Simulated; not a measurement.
# Ir18V18, a composed functional +U: a self-consistent calculation at fixed positions

Program: an electronic-structure code (development build), plane waves with its own PAW datasets. The cell is a slab in vacuum. It was generated, and needn't be a real material.

## Input

Lengths are in Å, energies in eV and positions fractional. Keys for the starting density, mixing and convergence are left out.

```yaml
crystal:
  lattice:
    - [3.842992, 0.0, 0.0]
    - [-0.096992, 5.769603, 0.0]
    - [0.0, 0.0, 40.21217747]
  atoms:
    - { symbol: Ir, position: [0.043287, 0.365177, 0.25009588] }
    - { symbol: Ir, position: [0.080744, 0.823903, 0.31449005] }
    - { symbol: Ir, position: [0.125365, 0.305186, 0.38207851] }
    - { symbol: Ir, position: [0.192594, 0.77094, 0.44841884] }
    - { symbol: Ir, position: [0.225269, 0.252277, 0.51836689] }
    - { symbol: Ir, position: [0.28804, 0.71717, 0.58489145] }
    - { symbol: Ir, position: [0.325805, 0.193796, 0.65237957] }
    - { symbol: Ir, position: [0.378692, 0.690856, 0.7202846] }
    - { symbol: Ir, position: [0.412229, 0.142149, 0.78849669] }
    - { symbol: V, position: [0.52264, 0.118283, 0.21137876] }
    - { symbol: V, position: [0.577196, 0.593153, 0.28065474] }
    - { symbol: V, position: [0.609682, 0.073197, 0.34827606] }
    - { symbol: V, position: [0.655002, 0.550484, 0.41531873] }
    - { symbol: V, position: [0.728204, 0.013251, 0.48696037] }
    - { symbol: V, position: [0.75812, 0.490171, 0.55158549] }
    - { symbol: V, position: [0.80864, 0.969385, 0.61979412] }
    - { symbol: V, position: [0.86468, 0.423256, 0.68875007] }
    - { symbol: V, position: [0.92118, 0.906899, 0.75523571] }
    - { symbol: V, position: [0.517883, 0.608612, 0.21321073] }
    - { symbol: V, position: [0.559538, 0.105246, 0.28078362] }
    - { symbol: V, position: [0.602463, 0.552474, 0.34828298] }
    - { symbol: V, position: [0.657038, 0.046006, 0.41461466] }
    - { symbol: V, position: [0.700782, 0.513016, 0.48376696] }
    - { symbol: V, position: [0.770046, 0.998198, 0.55155089] }
    - { symbol: V, position: [0.79125, 0.460672, 0.62062967] }
    - { symbol: V, position: [0.855847, 0.942031, 0.68676673] }
    - { symbol: V, position: [0.906539, 0.418629, 0.75659369] }
    - { symbol: Ir, position: [0.015954, 0.865547, 0.2470028] }
    - { symbol: Ir, position: [0.085728, 0.326989, 0.31451773] }
    - { symbol: Ir, position: [0.140095, 0.80302, 0.38215809] }
    - { symbol: Ir, position: [0.181502, 0.278894, 0.44957096] }
    - { symbol: Ir, position: [0.239895, 0.755075, 0.51957437] }
    - { symbol: Ir, position: [0.263547, 0.214276, 0.58818866] }
    - { symbol: Ir, position: [0.322492, 0.706569, 0.65440011] }
    - { symbol: Ir, position: [0.372712, 0.175404, 0.72051122] }
    - { symbol: Ir, position: [0.433952, 0.652259, 0.78862125] }
kpoints:
  mp_grid: { grid: [5, 3, 1], shift: [0.0, 0.5, 0.0] }
magnetization:
  spin_polarized: false
scf:
  occupations: { method: fermi_dirac }
  lower_state_search: "off"
hamiltonian:
  pseudopotentials: { kind: paw }
  xc: { exchange: pbe, correlation: lda }
  hubbard:
    projectors: all-electron-ortho-atomic
    sites: [{ species: V, l: d, u: 4.07, j: 0.98 }]
efield:
  axis: 3
  dipole_correction: true
  amplitude: 0.082
basis:
  ecutwfc: 420
```

## Result

- Free energy: -269252.7458 eV per cell, -7479.2429 eV per atom (its zero depends on the PAW datasets)
- Energy extrapolated to zero smearing: -269252.0325 eV per cell
- Valence electrons: 540
- k-points at the start of the run: 8
- Spin: not polarised

Electrons near each atom are the smooth valence density's integral over a sphere (radii in Å: Ir 1.40, V 1.40). The spheres may overlap, only waves up to 11 Å⁻¹ are summed, and the values aren't ionic charges.

| Atom | Electrons |
|---|---|
| Ir 1 | 16.09 |
| Ir 2 | 16.05 |
| Ir 3 | 16.13 |
| Ir 4 | 16.05 |
| Ir 5 | 16.10 |
| Ir 6 | 16.07 |
| Ir 7 | 16.17 |
| Ir 8 | 16.09 |
| Ir 9 | 15.79 |
| V 10 | 11.85 |
| V 11 | 12.31 |
| V 12 | 12.26 |
| V 13 | 12.29 |
| V 14 | 12.20 |
| V 15 | 12.24 |
| V 16 | 12.31 |
| V 17 | 12.22 |
| V 18 | 12.18 |
| V 19 | 11.90 |
| V 20 | 12.27 |
| V 21 | 12.27 |
| V 22 | 12.22 |
| V 23 | 12.19 |
| V 24 | 12.30 |
| V 25 | 12.22 |
| V 26 | 12.31 |
| V 27 | 12.11 |
| Ir 28 | 16.00 |
| Ir 29 | 16.17 |
| Ir 30 | 16.10 |
| Ir 31 | 16.05 |
| Ir 32 | 16.10 |
| Ir 33 | 16.13 |
| Ir 34 | 16.08 |
| Ir 35 | 16.09 |
| Ir 36 | 15.81 |

Eigenvalues of the Hubbard occupation matrices (for one spin):

- V 10 3d: 0.08 0.10 0.14 0.71 0.84
- V 11 3d: 0.21 0.30 0.36 0.49 0.57
- V 12 3d: 0.20 0.26 0.36 0.50 0.61
- V 13 3d: 0.20 0.29 0.34 0.53 0.57
- V 14 3d: 0.20 0.26 0.39 0.50 0.57
- V 15 3d: 0.20 0.28 0.32 0.53 0.59
- V 16 3d: 0.20 0.29 0.36 0.51 0.56
- V 17 3d: 0.21 0.25 0.37 0.48 0.61
- V 18 3d: 0.19 0.27 0.37 0.45 0.61
- V 19 3d: 0.09 0.11 0.15 0.70 0.83
- V 20 3d: 0.20 0.31 0.32 0.53 0.56
- V 21 3d: 0.20 0.27 0.37 0.50 0.59
- V 22 3d: 0.20 0.29 0.36 0.50 0.58
- V 23 3d: 0.19 0.28 0.35 0.54 0.57
- V 24 3d: 0.20 0.27 0.36 0.52 0.59
- V 25 3d: 0.20 0.29 0.34 0.53 0.57
- V 26 3d: 0.22 0.27 0.37 0.49 0.59
- V 27 3d: 0.19 0.23 0.31 0.53 0.63

Long-wave Fourier components of the smooth valence density, as its integral over the cell times exp(-iG·r), in electrons:

| h k l | d, Å | Re | Im |
|---|---|---|---|
| 0 0 1 | 40.212 | -265 | 5.55 |
| 0 0 2 | 20.106 | -90.6 | 3.65 |
| 0 0 3 | 13.404 | 50.4 | -2.32 |
| 0 0 4 | 10.053 | 65.4 | -7.90 |
| 0 0 5 | 8.042 | 8.00 | 0.94 |
| 0 0 6 | 6.702 | -39.0 | 4.77 |
| 0 1 0 | 5.770 | 1.39 | -2.11 |
| 0 0 7 | 5.745 | -27.1 | 7.99 |
| 0 1 1 | 5.711 | -2.50 | 6.89 |
| 0 1 -1 | 5.711 | 1.84 | -3.62 |
| 0 1 2 | 5.546 | -1.37 | -4.25 |
| 0 1 -2 | 5.546 | -0.24 | 4.91 |
| 0 1 3 | 5.300 | 3.71 | -2.53 |
| 0 1 -3 | 5.300 | -2.07 | -3.10 |

This state isn't known to be the ground state.
